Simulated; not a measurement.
# O6B2Tl6, a composed functional: a self-consistent calculation at fixed positions

Program: an electronic-structure code (development build), plane waves with its own PAW datasets. The cell is a slab in vacuum. It was generated, and needn't be a real material.

## Input

Lengths are in Å, energies in eV and positions fractional. Keys for the starting density, mixing and convergence are left out.

```yaml
crystal:
  lattice:
    - [3.739968, 0.0, 0.0]
    - [0.094863, 9.295466, 0.0]
    - [0.0, 0.0, 23.6983842]
  atoms:
    - { symbol: O, position: [0.26147, 0.086731, 0.64132576] }
    - { symbol: O, position: [0.741942, 0.221689, 0.44431747] }
    - { symbol: O, position: [0.240089, 0.740676, 0.39517306] }
    - { symbol: O, position: [0.742988, 0.114794, 0.54060111] }
    - { symbol: O, position: [0.212333, 0.490517, 0.39998183] }
    - { symbol: O, position: [0.710714, 0.969001, 0.45825568] }
    - { symbol: B, position: [0.224435, 0.61763, 0.36461203] }
    - { symbol: B, position: [0.722774, 0.09556, 0.47766249] }
    - { symbol: Tl, position: [0.262024, 0.226644, 0.37518687] }
    - { symbol: Tl, position: [0.786007, 0.919748, 0.35867424] }
    - { symbol: Tl, position: [0.241283, 0.271773, 0.57202817] }
    - { symbol: Tl, position: [0.804892, 0.4795, 0.4709175] }
    - { symbol: Tl, position: [0.24483, 0.809064, 0.49160746] }
    - { symbol: Tl, position: [0.786336, 0.936025, 0.61466826] }
kpoints:
  mp_grid: { grid: [5, 2, 1], shift: [0.5, 0.5, 0.0] }
magnetization:
  spin_polarized: false
scf:
  occupations: { method: fermi_dirac }
  lower_state_search: "off"
hamiltonian:
  pseudopotentials: { kind: paw }
  xc: { exchange: { pbe: 0.18, slater: 0.82 }, correlation: vwn5 }
efield:
  axis: 3
  dipole_correction: true
basis:
  ecutwfc: 420
```

## Result

- Free energy: -70963.6278 eV per cell, -5068.8306 eV per atom (its zero depends on the PAW datasets)
- Energy extrapolated to zero smearing: -70963.5415 eV per cell
- Valence electrons: 120
- k-points at the start of the run: 5
- Spin: not polarised

Electrons near each atom are the smooth valence density's integral over a sphere (radii in Å: O 0.95, B 1.15, Tl 1.40). The spheres may overlap, only waves up to 11 Å⁻¹ are summed, and the values aren't ionic charges.

| Atom | Electrons |
|---|---|
| O 1 | 5.40 |
| O 2 | 5.76 |
| O 3 | 5.77 |
| O 4 | 5.68 |
| O 5 | 5.70 |
| O 6 | 5.92 |
| B 7 | 3.98 |
| B 8 | 5.27 |
| Tl 9 | 11.20 |
| Tl 10 | 11.20 |
| Tl 11 | 11.19 |
| Tl 12 | 11.23 |
| Tl 13 | 11.21 |
| Tl 14 | 11.17 |

Long-wave Fourier components of the smooth valence density, as its integral over the cell times exp(-iG·r), in electrons:

| h k l | d, Å | Re | Im |
|---|---|---|---|
| 0 0 1 | 23.698 | -99.2 | -15.1 |
| 0 0 2 | 11.849 | 49.8 | 21.1 |
| 0 1 0 | 9.296 | 24.4 | -9.47 |
| 0 1 1 | 8.654 | -12.3 | 15.4 |
| 0 1 -1 | 8.654 | -21.8 | 1.03 |
| 0 0 3 | 7.899 | -0.96 | -16.2 |
| 0 1 2 | 7.314 | -6.76 | -16.6 |
| 0 1 -2 | 7.314 | 8.06 | 7.30 |
| 0 1 3 | 6.019 | 20.2 | 12.1 |
| 0 1 -3 | 6.019 | 4.94 | -12.9 |
| 0 0 4 | 5.925 | -23.2 | 6.35 |
| 0 1 4 | 4.996 | -20.5 | -2.80 |
| 0 1 -4 | 4.996 | -7.00 | 14.1 |
| 0 0 5 | 4.740 | 18.5 | 0.22 |

This state isn't known to be the ground state.
